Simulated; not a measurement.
# CO3, r2SCAN: a self-consistent calculation at fixed positions

Program: an electronic-structure code (development build), plane waves with its own PAW datasets. The system is an isolated atom, molecule or cluster in a periodic box.

## Input

Lengths are in Å, energies in eV and positions fractional. Keys for the starting density, mixing and convergence are left out.

```yaml
crystal:
  lattice:
    - [10.178126, 0.0, 0.0]
    - [0.0, 11.431828, 0.0]
    - [0.0, 0.0, 11.247262]
  atoms:
    - { symbol: C, position: [0.500102557, 0.488851368, 0.489074852] }
    - { symbol: O, position: [0.495707117, 0.596306303, 0.454841163] }
    - { symbol: O, position: [0.546580896, 0.452537478, 0.589681735] }
    - { symbol: O, position: [0.453419104, 0.403693697, 0.410318265] }
kpoints:
  mp_grid: { grid: [1, 1, 1], shift: [0.0, 0.0, 0.0] }
magnetization:
  spin_polarized: false
scf:
  occupations: { method: cold, width: 0.196 }
  lower_state_search: "off"
hamiltonian:
  pseudopotentials: { kind: paw }
  xc: r2scan
basis:
  ecutwfc: 500
```

## Result

- Free energy: -1949.9275 eV per cell, -487.4819 eV per atom (its zero depends on the PAW datasets)
- Energy extrapolated to zero smearing: -1949.9275 eV per cell
- Valence electrons: 22
- k-points at the start of the run: 1
- Spin: not polarised

Electrons near each atom are the smooth valence density's integral over a sphere (radii in Å: C 1.06, O 0.95). The spheres may overlap, only waves up to 11 Å⁻¹ are summed, and the values aren't ionic charges.

| Atom | Electrons |
|---|---|
| C 1 | 5.51 |
| O 2 | 5.71 |
| O 3 | 5.69 |
| O 4 | 5.52 |

Long-wave Fourier components of the smooth valence density, as its integral over the cell times exp(-iG·r), in electrons:

| h k l | d, Å | Re | Im |
|---|---|---|---|
| 0 1 0 | 11.432 | -19.0 | -2.00 |
| 0 0 1 | 11.247 | -19.2 | -1.91 |
| 1 0 0 | 10.178 | -20.7 | -0.15 |
| 0 1 1 | 8.018 | 16.7 | 2.43 |
| 0 1 -1 | 8.018 | 16.5 | 0.15 |
| 1 1 0 | 7.602 | 17.5 | 1.61 |
| 1 -1 0 | 7.602 | 18.2 | -1.81 |
| 1 0 1 | 7.547 | 16.3 | 1.99 |
| 1 0 -1 | 7.547 | 20.0 | -1.69 |
| 1 1 1 | 6.298 | -13.9 | -1.38 |
| 1 1 -1 | 6.298 | -16.8 | -0.61 |
| 1 -1 1 | 6.298 | -14.3 | -0.72 |
| 1 -1 -1 | 6.298 | -17.6 | 2.97 |
| 0 2 0 | 5.716 | 11.5 | 3.54 |

This state isn't known to be the ground state.
